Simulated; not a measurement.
# As8O12Br2Rb2, r2SCAN: a self-consistent calculation at fixed positions

Program: an electronic-structure code (development build), plane waves with its own PAW datasets. The cell is a crystal's, with a point defect. It was generated, and needn't be a real material.

## Input

Lengths are in Å, energies in eV and positions fractional. Keys for the starting density, mixing and convergence are left out.

```yaml
crystal:
  lattice:
    - [7.983106, 4.624048, 0.03633]
    - [-2.641868, 4.59085, -0.009792]
    - [2.709945, 4.610873, 9.343995]
  atoms:
    - { symbol: As, position: [0.063838, 0.39248, 0.211431] }
    - { symbol: As, position: [0.527116, 0.903229, 0.243815] }
    - { symbol: As, position: [0.221835, 0.911371, 0.199029] }
    - { symbol: As, position: [0.726181, 0.430243, 0.211619] }
    - { symbol: O, position: [0.275149, 0.609041, 0.790578] }
    - { symbol: As, position: [0.761135, 0.110347, 0.797042] }
    - { symbol: As, position: [0.431812, 0.107622, 0.787339] }
    - { symbol: As, position: [0.962763, 0.586076, 0.800731] }
    - { symbol: Br, position: [0.004078, 0.973549, 0.012587] }
    - { symbol: Br, position: [0.493385, 0.550015, 0.986873] }
    - { symbol: O, position: [0.07306, 0.595714, 0.320871] }
    - { symbol: O, position: [0.579665, 0.087052, 0.317077] }
    - { symbol: O, position: [0.083886, 0.110047, 0.335456] }
    - { symbol: O, position: [0.611273, 0.625263, 0.282198] }
    - { symbol: O, position: [0.345778, 0.83729, 0.313226] }
    - { symbol: O, position: [0.874241, 0.326717, 0.329046] }
    - { symbol: O, position: [0.160727, 0.701945, 0.663136] }
    - { symbol: O, position: [0.645627, 0.153265, 0.682177] }
    - { symbol: O, position: [0.41508, 0.428145, 0.682594] }
    - { symbol: O, position: [0.872404, 0.956685, 0.679344] }
    - { symbol: O, position: [0.386998, 0.869573, 0.715938] }
    - { symbol: As, position: [0.927532, 0.419517, 0.66532] }
    - { symbol: Rb, position: [0.22468, 0.254659, 0.507894] }
    - { symbol: Rb, position: [0.748847, 0.741569, 0.503402] }
kpoints:
  mp_grid: { grid: [3, 4, 2], shift: [0.5, 0.0, 0.0] }
magnetization:
  spin_polarized: false
scf:
  occupations: { method: fermi_dirac }
  lower_state_search: "off"
hamiltonian:
  pseudopotentials: { kind: paw }
  xc: r2scan
basis:
  ecutwfc: 500
```

## Result

- Free energy: -57860.6432 eV per cell, -2410.8601 eV per atom (its zero depends on the PAW datasets)
- Energy extrapolated to zero smearing: -57860.5246 eV per cell
- Valence electrons: 224
- k-points at the start of the run: 14
- Spin: not polarised

Electrons near each atom are the smooth valence density's integral over a sphere (radii in Å: As 1.40, O 0.95, Br 1.40, Rb 1.40). The spheres may overlap, only waves up to 11 Å⁻¹ are summed, and the values aren't ionic charges.

| Atom | Electrons |
|---|---|
| As 1 | 15.68 |
| As 2 | 17.29 |
| As 3 | 14.03 |
| As 4 | 14.97 |
| O 5 | 5.32 |
| As 6 | 15.47 |
| As 7 | 15.12 |
| As 8 | 14.75 |
| Br 9 | 6.02 |
| Br 10 | 6.01 |
| O 11 | 5.72 |
| O 12 | 5.93 |
| O 13 | 5.69 |
| O 14 | 6.11 |
| O 15 | 6.07 |
| O 16 | 5.82 |
| O 17 | 5.58 |
| O 18 | 5.75 |
| O 19 | 5.51 |
| O 20 | 5.77 |
| O 21 | 5.68 |
| As 22 | 15.02 |
| Rb 23 | 7.50 |
| Rb 24 | 7.46 |

Long-wave Fourier components of the smooth valence density, as the integral over the cell of the density times exp(-iG·r), in electrons:

| h k l | d, Å | Re | Im |
|---|---|---|---|
| 0 0 1 | 9.331 | -11.1 | -0.92 |
| 1 0 1 | 8.296 | -14.7 | 2.99 |
| 1 0 0 | 8.245 | 10.1 | 6.11 |
| 1 0 2 | 5.176 | 1.25 | -13.3 |
| 1 0 -1 | 5.139 | 4.15 | -6.46 |
| 0 1 0 | 5.100 | -0.70 | -5.06 |
| 0 1 1 | 5.090 | 12.7 | 2.52 |
| 0 0 2 | 4.665 | -101 | -5.10 |
| 2 0 1 | 4.613 | -46.8 | 2.61 |
| 1 1 1 | 4.599 | -38.8 | 1.33 |
| 1 -1 0 | 4.588 | -53.5 | -2.03 |
| 2 0 2 | 4.148 | -15.0 | 6.21 |
| 1 -1 1 | 4.128 | 0.76 | -13.4 |
| 1 1 2 | 4.126 | 1.13 | 4.46 |

This state isn't known to be the ground state.
